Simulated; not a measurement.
# Pt2HCd, BLYP: a self-consistent calculation at fixed positions

Program: an electronic-structure code (development build), plane waves with its own PAW datasets. The cell is a known structure type with other elements put in, at an estimated volume. It was generated, and needn't be a real material.

## Input

Lengths are in Å, energies in eV and positions fractional. Keys for the starting density, mixing and convergence are left out.

```yaml
crystal:
  lattice:
    - [2.765557, 0.0, 0.0]
    - [0.0, 2.765557, 0.0]
    - [0.0, 0.0, 6.904356]
  atoms:
    - { symbol: Pt, position: [0.5, 0.5, 0.23] }
    - { symbol: Pt, position: [0.5, 0.5, 0.77] }
    - { symbol: H, position: [0.0, 0.0, 0.0] }
    - { symbol: Cd, position: [0.0, 0.0, 0.5] }
kpoints:
  mp_grid: { grid: [6, 6, 3], shift: [0.5, 0.5, 0.0] }
magnetization:
  spin_polarized: false
scf:
  occupations: { method: gaussian, width: 0.1024 }
  lower_state_search: "off"
hamiltonian:
  pseudopotentials: { kind: paw }
  xc: blyp
basis:
  ecutwfc: 420
```

## Result

- Free energy: -33381.8652 eV per cell, -8345.4663 eV per atom (its zero depends on the PAW datasets)
- Energy extrapolated to zero smearing: -33381.8608 eV per cell
- Valence electrons: 57
- k-points at the start of the run: 12
- Spin: not polarised

Electrons near each atom are the smooth valence density's integral over a sphere (radii in Å: Pt 1.40, H 0.66, Cd 1.40). The spheres may overlap, only waves up to 11 Å⁻¹ are summed, and the values aren't ionic charges.

| Atom | Electrons |
|---|---|
| Pt 1 | 17.06 |
| Pt 2 | 17.06 |
| H 3 | 0.48 |
| Cd 4 | 19.30 |

Long-wave Fourier components of the smooth valence density, as its integral over the cell times exp(-iG·r), in electrons:

| h k l | d, Å | Re | Im |
|---|---|---|---|
| 0 0 1 | 6.904 | -13.4 | 0.00 |
| 0 0 2 | 3.452 | -8.34 | 0.00 |
| 0 1 0 | 2.766 | -6.82 | 0.00 |
| 1 0 0 | 2.766 | -6.82 | 0.00 |
| 0 1 1 | 2.567 | -13.7 | 0.00 |
| 0 1 -1 | 2.567 | -13.7 | 0.00 |
| 1 0 1 | 2.567 | -13.7 | 0.00 |
| 1 0 -1 | 2.567 | -13.7 | 0.00 |
| 0 0 3 | 2.301 | -16.0 | 0.00 |
| 0 1 2 | 2.158 | 24.6 | 0.00 |
| 0 1 -2 | 2.158 | 24.6 | 0.00 |
| 1 0 2 | 2.158 | 24.6 | 0.00 |
| 1 0 -2 | 2.158 | 24.6 | 0.00 |
| 1 1 0 | 1.956 | 21.7 | 0.00 |

This state isn't known to be the ground state.
